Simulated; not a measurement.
# In2Rb4Au7, PBE: a self-consistent calculation at fixed positions

Program: an electronic-structure code (development build), plane waves with its own PAW datasets. The cell is a known structure type with other elements put in, then strained and with its atoms displaced. It was generated, and needn't be a real material.

## Input

Lengths are in Å, energies in eV and positions fractional. Keys for the starting density, mixing and convergence are left out.

```yaml
crystal:
  lattice:
    - [6.874481, -0.043697, 0.007923]
    - [-3.475084, 5.922129, 0.002445]
    - [-3.438559, 1.999156, 9.944052]
  atoms:
    - { symbol: In, position: [0.436173, 0.558597, 0.347147] }
    - { symbol: In, position: [0.542913, 0.434207, 0.644594] }
    - { symbol: Rb, position: [0.79996, 0.165465, 0.442992] }
    - { symbol: Rb, position: [0.191773, 0.826832, 0.562153] }
    - { symbol: Au, position: [0.016707, 0.998362, 0.020551] }
    - { symbol: Au, position: [0.801968, 0.211796, 0.763129] }
    - { symbol: Au, position: [0.770725, 0.796957, 0.765897] }
    - { symbol: Au, position: [0.209059, 0.213108, 0.763772] }
    - { symbol: Au, position: [0.19084, 0.758355, 0.228665] }
    - { symbol: Au, position: [0.790631, 0.755187, 0.242582] }
    - { symbol: Au, position: [0.203967, 0.171927, 0.236502] }
    - { symbol: Rb, position: [0.664993, 0.310922, 0.06215] }
    - { symbol: Rb, position: [0.2969, 0.663717, 0.94908] }
kpoints:
  mp_grid: { grid: [3, 3, 2], shift: [0.0, 0.0, 0.0] }
magnetization:
  spin_polarized: false
scf:
  occupations: { method: fermi_dirac }
  lower_state_search: "off"
hamiltonian:
  pseudopotentials: { kind: paw }
  xc: pbe
basis:
  ecutwfc: 420
```

## Result

- Free energy: -116313.9087 eV per cell, -8947.2237 eV per atom (its zero depends on the PAW datasets)
- Energy extrapolated to zero smearing: -116313.8692 eV per cell
- Valence electrons: 195
- k-points at the start of the run: 10
- Spin: not polarised

Electrons near each atom are the smooth valence density's integral over a sphere (radii in Å: In 1.40, Rb 1.40, Au 1.40). The spheres may overlap, only waves up to 11 Å⁻¹ are summed, and the values aren't ionic charges.

| Atom | Electrons |
|---|---|
| In 1 | 11.66 |
| In 2 | 11.61 |
| Rb 3 | 7.45 |
| Rb 4 | 7.45 |
| Au 5 | 17.85 |
| Au 6 | 17.82 |
| Au 7 | 17.82 |
| Au 8 | 17.86 |
| Au 9 | 17.93 |
| Au 10 | 17.88 |
| Au 11 | 17.88 |
| Rb 12 | 7.45 |
| Rb 13 | 7.45 |

Long-wave Fourier components of the smooth valence density, as its integral over the cell times exp(-iG·r), in electrons:

| h k l | d, Å | Re | Im |
|---|---|---|---|
| 0 0 1 | 9.946 | 13.2 | -2.96 |
| 1 -1 -1 | 5.856 | 22.9 | -2.20 |
| 1 0 0 | 5.798 | 21.4 | -2.83 |
| 0 1 0 | 5.785 | 18.5 | 1.48 |
| 1 -1 0 | 5.547 | 50.6 | -3.30 |
| 0 1 1 | 5.490 | 50.5 | 2.35 |
| 1 0 -1 | 5.486 | 49.1 | 1.32 |
| 0 0 2 | 4.973 | -65.0 | -5.21 |
| 1 -1 -2 | 4.660 | -5.10 | 0.34 |
| 1 0 1 | 4.638 | -6.17 | -7.10 |
| 0 1 -1 | 4.623 | -13.3 | -0.65 |
| 1 -1 1 | 4.223 | -4.75 | -2.62 |
| 0 1 2 | 4.200 | -1.06 | -4.95 |
| 1 0 -2 | 4.192 | -1.91 | 0.43 |

This state isn't known to be the ground state.
